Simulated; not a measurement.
# Mo2Co6, PBE with spin-orbit coupling: a self-consistent calculation at fixed positions

Program: an electronic-structure code (development build), plane waves with its own PAW datasets. The cell is a crystal's, with a point defect. It was generated, and needn't be a real material.

## Input

Lengths are in Å, energies in eV and positions fractional. Keys for the starting density, mixing and convergence are left out.

```yaml
crystal:
  lattice:
    - [5.07855, 0.007908, -0.019233]
    - [-2.532427, 4.364513, -0.021792]
    - [-0.015435, -0.029105, 3.872844]
  atoms:
    - { symbol: Mo, position: [0.346006, 0.689376, 0.225283] }
    - { symbol: Co, position: [0.694251, 0.348777, 0.739651] }
    - { symbol: Co, position: [0.830703, 0.676165, 0.22834] }
    - { symbol: Co, position: [0.158083, 0.848966, 0.755052] }
    - { symbol: Co, position: [0.294388, 0.138655, 0.238753] }
    - { symbol: Co, position: [0.119214, 0.289856, 0.763664] }
    - { symbol: Co, position: [0.809514, 0.157811, 0.209357] }
    - { symbol: Mo, position: [0.671133, 0.841103, 0.727134] }
kpoints:
  mp_grid: { grid: [4, 4, 5], shift: [0.0, 0.0, 0.0] }
magnetization:
  noncollinear: true
  spin_orbit: true
scf:
  occupations: { method: gaussian, width: 0.0682 }
hamiltonian:
  pseudopotentials: { kind: paw_fr }
  xc: pbe
basis:
  ecutwfc: 420
```

## Result

- Free energy: -40669.3734 eV per cell, -5083.6717 eV per atom (its zero depends on the PAW datasets)
- Energy extrapolated to zero smearing: -40669.3570 eV per cell
- Valence electrons: 130
- k-points at the start of the run: 42
- Spin: spinor wavefunctions, with every site's spin moment under 0.01 μB

Electrons near each atom are the smooth valence density's integral over a sphere (radii in Å: Mo 1.40, Co 1.39). The spheres may overlap, only waves up to 11 Å⁻¹ are summed, and the values aren't ionic charges.

| Atom | Electrons |
|---|---|
| Mo 1 | 13.44 |
| Co 2 | 17.25 |
| Co 3 | 17.55 |
| Co 4 | 17.56 |
| Co 5 | 17.33 |
| Co 6 | 17.55 |
| Co 7 | 17.72 |
| Mo 8 | 13.67 |

Long-wave Fourier components of the smooth valence density, as its integral over the cell times exp(-iG·r), in electrons:

| h k l | d, Å | Re | Im |
|---|---|---|---|
| 1 0 0 | 4.396 | 11.2 | 4.48 |
| 1 -1 0 | 4.385 | 0.63 | -7.31 |
| 0 1 0 | 4.368 | 9.06 | -6.08 |
| 0 0 1 | 3.872 | 7.34 | 0.57 |
| 1 0 -1 | 2.926 | -1.72 | -5.53 |
| 0 1 -1 | 2.919 | -3.16 | 3.66 |
| 1 -1 1 | 2.904 | -0.77 | -3.10 |
| 1 -1 -1 | 2.901 | -0.65 | 6.54 |
| 1 0 1 | 2.886 | 7.48 | 5.16 |
| 0 1 1 | 2.877 | 5.04 | -7.00 |
| 2 -1 0 | 2.539 | 0.11 | -6.83 |
| 1 1 0 | 2.530 | 2.01 | -12.5 |
| 1 -2 0 | 2.523 | -9.58 | -1.22 |
| 2 0 0 | 2.198 | -37.7 | -4.64 |

A later search on this cell and these settings reached a state 14 meV per atom lower, so the state above isn't the ground state.
